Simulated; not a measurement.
# V2Ca6N6, PBE: a self-consistent calculation at fixed positions

Program: an electronic-structure code (development build), plane waves with its own PAW datasets. The cell matches entry 1005057 of the Crystallography Open Database, at 1.027 times its volume per atom.

## Input

Lengths are in Å, energies in eV and positions fractional. Keys for the starting density, mixing and convergence are left out.

```yaml
crystal:
  lattice:
    - [6.776412, 0.0, 0.0]
    - [0.0, 5.108791, 0.0]
    - [1.307514, 0.0, 6.652153]
  atoms:
    - { symbol: V, position: [0.8028, 0.25, 0.3028] }
    - { symbol: V, position: [0.1972, 0.75, 0.6972] }
    - { symbol: Ca, position: [0.3915, 0.25, 0.8915] }
    - { symbol: Ca, position: [0.6085, 0.75, 0.1085] }
    - { symbol: Ca, position: [0.9021, 0.25, 0.8297] }
    - { symbol: Ca, position: [0.0979, 0.75, 0.1703] }
    - { symbol: Ca, position: [0.3298, 0.25, 0.4022] }
    - { symbol: Ca, position: [0.6702, 0.75, 0.5978] }
    - { symbol: "N", position: [0.6268, 0.25, 0.1271] }
    - { symbol: "N", position: [0.3732, 0.75, 0.8729] }
    - { symbol: "N", position: [0.318, 0.75, 0.4315] }
    - { symbol: "N", position: [0.682, 0.25, 0.5685] }
    - { symbol: "N", position: [0.9317, 0.75, 0.8159] }
    - { symbol: "N", position: [0.0683, 0.25, 0.1841] }
kpoints:
  mp_grid: { grid: [3, 4, 3], shift: [0.5, 0.0, 0.5] }
magnetization:
  spin_polarized: false
scf:
  occupations: { method: fermi_dirac }
  lower_state_search: "off"
hamiltonian:
  pseudopotentials: { kind: paw }
  xc: pbe
basis:
  ecutwfc: 420
```

## Result

- Free energy: -19044.8127 eV per cell, -1360.3438 eV per atom (its zero depends on the PAW datasets)
- Energy extrapolated to zero smearing: -19044.8053 eV per cell
- Valence electrons: 116
- k-points at the start of the run: 15
- Spin: not polarised

Electrons near each atom are the smooth valence density's integral over a sphere (radii in Å: V 1.40, Ca 1.40, N 1.02). The spheres may overlap, only waves up to 11 Å⁻¹ are summed, and the values aren't ionic charges.

| Atom | Electrons |
|---|---|
| V 1 | 13.32 |
| V 2 | 13.32 |
| Ca 3 | 8.55 |
| Ca 4 | 8.55 |
| Ca 5 | 8.54 |
| Ca 6 | 8.54 |
| Ca 7 | 8.54 |
| Ca 8 | 8.54 |
| N 9 | 4.87 |
| N 10 | 4.87 |
| N 11 | 4.81 |
| N 12 | 4.81 |
| N 13 | 4.82 |
| N 14 | 4.82 |

Long-wave Fourier components of the smooth valence density, as the integral over the cell of the density times exp(-iG·r), in electrons:

| h k l | d, Å | Re | Im |
|---|---|---|---|
| 0 0 1 | 6.652 | 1.71 | 0.00 |
| 1 0 0 | 6.649 | -1.85 | 0.00 |
| 1 0 1 | 5.234 | 10.6 | 0.00 |
| 1 0 -1 | 4.306 | -4.52 | 0.00 |
| 0 1 1 | 4.052 | -16.0 | 0.00 |
| 0 1 -1 | 4.052 | 16.0 | 0.00 |
| 1 1 0 | 4.051 | 16.0 | 0.00 |
| 1 -1 0 | 4.051 | -16.0 | 0.00 |
| 1 1 1 | 3.656 | -6.34 | 0.00 |
| 1 -1 1 | 3.656 | 6.34 | 0.00 |
| 0 0 2 | 3.326 | -14.5 | 0.00 |
| 2 0 0 | 3.325 | -14.3 | 0.00 |
| 1 1 -1 | 3.292 | 0.07 | 0.00 |
| 1 -1 -1 | 3.292 | -0.07 | 0.00 |

This state isn't known to be the ground state.
